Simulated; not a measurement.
# S3Zr, PBEsol: a self-consistent calculation at fixed positions

Program: an electronic-structure code (development build), plane waves with its own PAW datasets. The cell is a known structure type with other elements put in, then strained and with its atoms displaced. It was generated, and needn't be a real material.

## Input

Lengths are in Å, energies in eV and positions fractional. Keys for the starting density, mixing and convergence are left out.

```yaml
crystal:
  lattice:
    - [3.982865, -0.056588, -0.043261]
    - [-0.056588, 4.02764, 0.052364]
    - [-0.043261, 0.052364, 3.910105]
  atoms:
    - { symbol: S, position: [0.020144, 0.458479, 0.512987] }
    - { symbol: S, position: [0.450025, 0.995575, 0.496373] }
    - { symbol: S, position: [0.498636, 0.466498, 0.990375] }
    - { symbol: Zr, position: [0.97555, 0.015136, 0.973659] }
kpoints:
  mp_grid: { grid: [5, 5, 5], shift: [0.0, 0.0, 0.0] }
magnetization:
  spin_polarized: false
scf:
  occupations: { method: tetrahedron }
  lower_state_search: "off"
hamiltonian:
  pseudopotentials: { kind: paw }
  xc: pbesol
basis:
  ecutwfc: 420
```

## Result

- Free energy: -6784.3996 eV per cell, -1696.0999 eV per atom (its zero depends on the PAW datasets)
- Valence electrons: 30
- k-points at the start of the run: 63
- Spin: not polarised

Electrons near each atom are the smooth valence density's integral over a sphere (radii in Å: S 1.32, Zr 1.40). The spheres may overlap, only waves up to 11 Å⁻¹ are summed, and the values aren't ionic charges.

| Atom | Electrons |
|---|---|
| S 1 | 5.39 |
| S 2 | 5.37 |
| S 3 | 5.34 |
| Zr 4 | 10.04 |

Long-wave Fourier components of the smooth valence density, as its integral over the cell times exp(-iG·r), in electrons:

| h k l | d, Å | Re | Im |
|---|---|---|---|
| 0 1 0 | 4.025 | 4.15 | -2.46 |
| 1 0 0 | 3.981 | 4.00 | -0.47 |
| 0 0 1 | 3.908 | 3.79 | 1.72 |
| 1 -1 0 | 2.871 | 3.20 | 1.15 |
| 0 1 1 | 2.841 | 3.18 | 0.02 |
| 1 0 -1 | 2.819 | 3.01 | 0.78 |
| 1 1 0 | 2.792 | 3.19 | -0.40 |
| 0 1 -1 | 2.768 | 2.73 | -1.08 |
| 1 0 1 | 2.760 | 2.66 | 2.76 |
| 1 -1 -1 | 2.352 | 8.49 | -0.09 |
| 1 -1 1 | 2.277 | 7.47 | 1.21 |
| 1 1 1 | 2.275 | 7.78 | 1.81 |
| 1 1 -1 | 2.269 | 7.81 | 0.49 |
| 0 2 0 | 2.013 | 5.42 | 0.20 |

This state isn't known to be the ground state.
